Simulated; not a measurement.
# Sb2Sr3O8, r2SCAN: a self-consistent calculation at fixed positions

Program: an electronic-structure code (development build), plane waves with its own PAW datasets. The cell is a known structure type with other elements put in, then strained and with its atoms displaced. It was generated, and needn't be a real material.

## Input

Lengths are in Å, energies in eV and positions fractional. Keys for the starting density, mixing and convergence are left out.

```yaml
crystal:
  lattice:
    - [5.711442, -0.059956, -0.003199]
    - [-2.907644, 5.010936, -0.034489]
    - [-2.876943, 1.63931, 6.850289]
  atoms:
    - { symbol: Sb, position: [0.399415, 0.584586, 0.224523] }
    - { symbol: Sb, position: [0.592, 0.411198, 0.780467] }
    - { symbol: Sr, position: [0.993289, 0.995345, 0.991926] }
    - { symbol: Sr, position: [0.2082, 0.795032, 0.619784] }
    - { symbol: Sr, position: [0.794337, 0.20414, 0.380291] }
    - { symbol: O, position: [0.330852, 0.671908, 0.985257] }
    - { symbol: O, position: [0.662124, 0.324529, 0.010055] }
    - { symbol: O, position: [0.278678, 0.726465, 0.297188] }
    - { symbol: O, position: [0.263876, 0.246083, 0.298192] }
    - { symbol: O, position: [0.745084, 0.724476, 0.298406] }
    - { symbol: O, position: [0.726694, 0.284154, 0.702405] }
    - { symbol: O, position: [0.255242, 0.279337, 0.703] }
    - { symbol: O, position: [0.728526, 0.753524, 0.70621] }
kpoints:
  mp_grid: { grid: [4, 4, 3], shift: [0.0, 0.5, 0.5] }
magnetization:
  spin_polarized: false
scf:
  occupations: { method: fermi_dirac, width: 0.0263 }
  lower_state_search: "off"
hamiltonian:
  pseudopotentials: { kind: paw }
  xc: r2scan
basis:
  ecutwfc: 500
```

## Result

- Free energy: -28209.3678 eV per cell, -2169.9514 eV per atom (its zero depends on the PAW datasets)
- Energy extrapolated to zero smearing: -28209.3678 eV per cell
- Valence electrons: 108
- k-points at the start of the run: 24
- Spin: not polarised

Electrons near each atom are the smooth valence density's integral over a sphere (radii in Å: Sb 1.40, Sr 1.40, O 0.95). The spheres may overlap, only waves up to 11 Å⁻¹ are summed, and the values aren't ionic charges.

| Atom | Electrons |
|---|---|
| Sb 1 | 17.05 |
| Sb 2 | 17.37 |
| Sr 3 | 7.95 |
| Sr 4 | 7.95 |
| Sr 5 | 7.94 |
| O 6 | 5.99 |
| O 7 | 6.10 |
| O 8 | 6.01 |
| O 9 | 5.99 |
| O 10 | 5.99 |
| O 11 | 5.99 |
| O 12 | 6.05 |
| O 13 | 5.98 |

Long-wave Fourier components of the smooth valence density, as its integral over the cell times exp(-iG·r), in electrons:

| h k l | d, Å | Re | Im |
|---|---|---|---|
| 0 0 1 | 6.860 | 2.24 | 0.58 |
| 0 1 0 | 4.856 | -17.7 | -0.01 |
| 1 -1 -1 | 4.851 | -17.7 | -0.92 |
| 1 0 0 | 4.767 | -17.2 | -0.35 |
| 1 -1 0 | 4.508 | 10.1 | 0.46 |
| 0 1 1 | 4.457 | 8.64 | -0.08 |
| 1 0 -1 | 4.446 | 9.56 | 0.55 |
| 0 1 -1 | 3.605 | -14.9 | 0.06 |
| 1 -1 -2 | 3.575 | -15.4 | -1.61 |
| 1 0 1 | 3.537 | -16.3 | 0.15 |
| 0 0 2 | 3.430 | -27.0 | 1.67 |
| 1 -1 1 | 3.187 | 24.2 | 0.07 |
| 1 0 -2 | 3.167 | 23.3 | 0.60 |
| 0 1 2 | 3.150 | 23.6 | 0.16 |

This state isn't known to be the ground state.
